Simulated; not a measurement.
# Br2CaZn2, a composed functional: a self-consistent calculation at fixed positions

Program: an electronic-structure code (development build), plane waves with its own PAW datasets. The cell is a known structure type with other elements put in, at an estimated volume. It was generated, and needn't be a real material.

## Input

Lengths are in Å, energies in eV and positions fractional. Keys for the starting density, mixing and convergence are left out.

```yaml
crystal:
  lattice:
    - [4.413978, 0.0, 0.0]
    - [-2.206989, 3.82262, 0.0]
    - [0.0, 0.0, 7.434404]
  atoms:
    - { symbol: Br, position: [0.3333, 0.6667, 0.2583] }
    - { symbol: Br, position: [0.6667, 0.3333, 0.7417] }
    - { symbol: Ca, position: [0.0, 0.0, 0.0] }
    - { symbol: Zn, position: [0.3333, 0.6667, 0.6303] }
    - { symbol: Zn, position: [0.6667, 0.3333, 0.3697] }
kpoints:
  mp_grid: { grid: [3, 3, 2], shift: [0, 0, 0] }
magnetization:
  spin_polarized: false
scf:
  occupations: { method: fermi_dirac }
hamiltonian:
  pseudopotentials: { kind: paw }
  xc:
    exchange: pbe
    correlation: pbe
    exx: [{ coeff: 0.346, omega: 0.879 }, { coeff: 0.134 }]
basis:
  ecutwfc: 420
```

## Result

The hybrid ran on the mesh above. Its free energy and density were then corrected to a 5×5×3 mesh, by adding the change that a PBE run showed between the two meshes.

- Free energy: -14026.4658 eV per cell, -2805.2932 eV per atom (its zero depends on the PAW datasets)
- Valence electrons: 48
- k-points at the start of the run: 8
- Spin: not polarised

Electrons near each atom are the smooth valence density's integral over a sphere (radii in Å: Br 1.40, Ca 1.40, Zn 1.40). The spheres may overlap, only waves up to 11 Å⁻¹ are summed, and the values aren't ionic charges.

| Atom | Electrons |
|---|---|
| Br 1 | 6.15 |
| Br 2 | 6.15 |
| Ca 3 | 8.30 |
| Zn 4 | 11.15 |
| Zn 5 | 11.15 |

Long-wave Fourier components of the smooth valence density, as its integral over the cell times exp(-iG·r), in electrons:

| h k l | d, Å | Re | Im |
|---|---|---|---|
| 0 0 1 | 7.434 | -7.24 | 0.00 |
| 0 1 0 | 3.823 | -6.97 | 0.00 |
| 1 0 0 | 3.823 | -6.97 | 0.00 |
| 1 -1 0 | 3.823 | -6.99 | 0.00 |
| 0 0 2 | 3.717 | -2.66 | 0.00 |
| 0 1 1 | 3.400 | 6.97 | 0.00 |
| 0 1 -1 | 3.400 | 17.8 | 0.00 |
| 1 0 1 | 3.400 | 17.8 | 0.00 |
| 1 0 -1 | 3.400 | 6.97 | 0.00 |
| 1 -1 1 | 3.400 | 6.98 | 0.00 |
| 1 -1 -1 | 3.400 | 17.8 | 0.00 |
| 0 1 2 | 2.665 | 21.1 | 0.00 |
| 0 1 -2 | 2.665 | -5.61 | 0.00 |
| 1 0 2 | 2.665 | -5.61 | 0.00 |

This state isn't known to be the ground state.
